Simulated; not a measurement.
# Sb2S4Tl4, PBE: a self-consistent calculation at fixed positions

Program: an electronic-structure code (development build), plane waves with its own PAW datasets. The cell is a known structure type with other elements put in, then strained and with its atoms displaced. It was generated, and needn't be a real material.

## Input

Lengths are in Å, energies in eV and positions fractional. Keys for the starting density, mixing and convergence are left out.

```yaml
crystal:
  lattice:
    - [4.127624, -0.013347, -0.043085]
    - [-2.07537, 3.611834, -0.010151]
    - [-0.172583, -0.146594, 16.416477]
  atoms:
    - { symbol: Sb, position: [0.328035, 0.666597, 0.252617] }
    - { symbol: Sb, position: [0.679952, 0.339078, 0.746764] }
    - { symbol: S, position: [0.337113, 0.694142, 0.585981] }
    - { symbol: S, position: [0.660142, 0.326057, 0.085967] }
    - { symbol: S, position: [0.329568, 0.668222, 0.912328] }
    - { symbol: S, position: [0.661792, 0.330578, 0.413625] }
    - { symbol: Tl, position: [0.005382, 0.998228, 0.16494] }
    - { symbol: Tl, position: [0.006391, 0.997269, 0.663188] }
    - { symbol: Tl, position: [0.983147, 0.993921, 0.338062] }
    - { symbol: Tl, position: [0.990004, 0.98847, 0.83313] }
kpoints:
  mp_grid: { grid: [5, 5, 2], shift: [0.0, 0.0, 0.5] }
magnetization:
  spin_polarized: false
scf:
  occupations: { method: fermi_dirac }
  lower_state_search: "off"
hamiltonian:
  pseudopotentials: { kind: paw }
  xc: pbe
basis:
  ecutwfc: 420
```

## Result

- Free energy: -62345.9502 eV per cell, -6234.5950 eV per atom (its zero depends on the PAW datasets)
- Energy extrapolated to zero smearing: -62345.7774 eV per cell
- Valence electrons: 106
- k-points at the start of the run: 25
- Spin: not polarised

Electrons near each atom are the smooth valence density's integral over a sphere (radii in Å: Sb 1.40, S 1.32, Tl 1.40). The spheres may overlap, only waves up to 11 Å⁻¹ are summed, and the values aren't ionic charges.

| Atom | Electrons |
|---|---|
| Sb 1 | 13.37 |
| Sb 2 | 13.39 |
| S 3 | 5.15 |
| S 4 | 5.12 |
| S 5 | 5.12 |
| S 6 | 5.15 |
| Tl 7 | 11.46 |
| Tl 8 | 11.51 |
| Tl 9 | 11.49 |
| Tl 10 | 11.48 |

Long-wave Fourier components of the smooth valence density, as its integral over the cell times exp(-iG·r), in electrons:

| h k l | d, Å | Re | Im |
|---|---|---|---|
| 0 0 1 | 16.412 | -1.02 | 0.17 |
| 0 0 2 | 8.206 | -39.5 | -0.10 |
| 0 0 3 | 5.471 | 1.20 | -0.61 |
| 0 0 4 | 4.103 | -6.44 | -0.01 |
| 0 1 0 | 3.605 | 16.1 | 1.46 |
| 1 -1 0 | 3.592 | 14.4 | -0.63 |
| 1 0 0 | 3.571 | 16.3 | 0.88 |
| 0 1 -1 | 3.534 | -11.2 | -0.05 |
| 1 -1 -1 | 3.516 | -11.6 | 0.28 |
| 1 0 -1 | 3.509 | 11.7 | -0.91 |
| 0 1 1 | 3.508 | 10.3 | -0.17 |
| 1 -1 1 | 3.502 | 11.9 | -0.36 |
| 1 0 1 | 3.470 | -11.6 | 0.38 |
| 0 1 -2 | 3.322 | -6.09 | -0.18 |

This state isn't known to be the ground state.
